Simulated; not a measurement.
# ReF6Rb2, r2SCAN: a self-consistent calculation at fixed positions

Program: an electronic-structure code (development build), plane waves with its own PAW datasets. The cell is a known structure type with other elements put in, at an estimated volume. It was generated, and needn't be a real material.

## Input

Lengths are in Å, energies in eV and positions fractional. Keys for the starting density, mixing and convergence are left out.

```yaml
crystal:
  lattice:
    - [6.245554, 0.0, 0.0]
    - [-3.122777, 5.408811, 0.0]
    - [0.0, 0.0, 4.913342]
  atoms:
    - { symbol: Re, position: [0.0, 0.0, 0.0] }
    - { symbol: F, position: [0.3027, 0.15135, 0.2165] }
    - { symbol: F, position: [0.84865, 0.15135, 0.2165] }
    - { symbol: F, position: [0.84865, 0.6973, 0.2165] }
    - { symbol: F, position: [0.15135, 0.3027, 0.7835] }
    - { symbol: F, position: [0.15135, 0.84865, 0.7835] }
    - { symbol: F, position: [0.6973, 0.84865, 0.7835] }
    - { symbol: Rb, position: [0.3333, 0.6667, 0.30027] }
    - { symbol: Rb, position: [0.6667, 0.3333, 0.69973] }
kpoints:
  mp_grid: { grid: [4, 4, 4], shift: [0.0, 0.0, 0.0] }
magnetization:
  spin_polarized: false
scf:
  occupations: { method: fermi_dirac }
  lower_state_search: "off"
hamiltonian:
  pseudopotentials: { kind: paw }
  xc: r2scan
total_charge: 1
basis:
  ecutwfc: 500
```

## Result

- Free energy: -22306.2777 eV per cell, -2478.4753 eV per atom (its zero depends on the PAW datasets)
- Energy extrapolated to zero smearing: -22306.0913 eV per cell
- Valence electrons: 74
- k-points at the start of the run: 24
- Spin: not polarised

Electrons near each atom are the smooth valence density's integral over a sphere (radii in Å: Re 1.40, F 0.96, Rb 1.40). The spheres may overlap, only waves up to 11 Å⁻¹ are summed, and the values aren't ionic charges.

| Atom | Electrons |
|---|---|
| Re 1 | 13.91 |
| F 2 | 6.70 |
| F 3 | 6.70 |
| F 4 | 6.70 |
| F 5 | 6.70 |
| F 6 | 6.70 |
| F 7 | 6.70 |
| Rb 8 | 7.42 |
| Rb 9 | 7.42 |

Long-wave Fourier components of the smooth valence density, as its integral over the cell times exp(-iG·r), in electrons:

| h k l | d, Å | Re | Im |
|---|---|---|---|
| 0 1 0 | 5.409 | 15.9 | 0.00 |
| 1 0 0 | 5.409 | 15.9 | 0.00 |
| 1 -1 0 | 5.409 | 15.9 | 0.00 |
| 0 0 1 | 4.913 | 15.3 | 0.00 |
| 0 1 1 | 3.637 | 13.5 | 0.00 |
| 0 1 -1 | 3.637 | 12.4 | 0.00 |
| 1 0 1 | 3.637 | 12.4 | 0.00 |
| 1 0 -1 | 3.637 | 13.5 | 0.00 |
| 1 -1 1 | 3.637 | 13.5 | 0.00 |
| 1 -1 -1 | 3.637 | 12.4 | 0.00 |
| 1 1 0 | 3.123 | 6.78 | 0.00 |
| 1 -2 0 | 3.123 | 6.78 | 0.00 |
| 2 -1 0 | 3.123 | 6.78 | 0.00 |
| 0 2 0 | 2.704 | -11.3 | 0.00 |

This state isn't known to be the ground state.
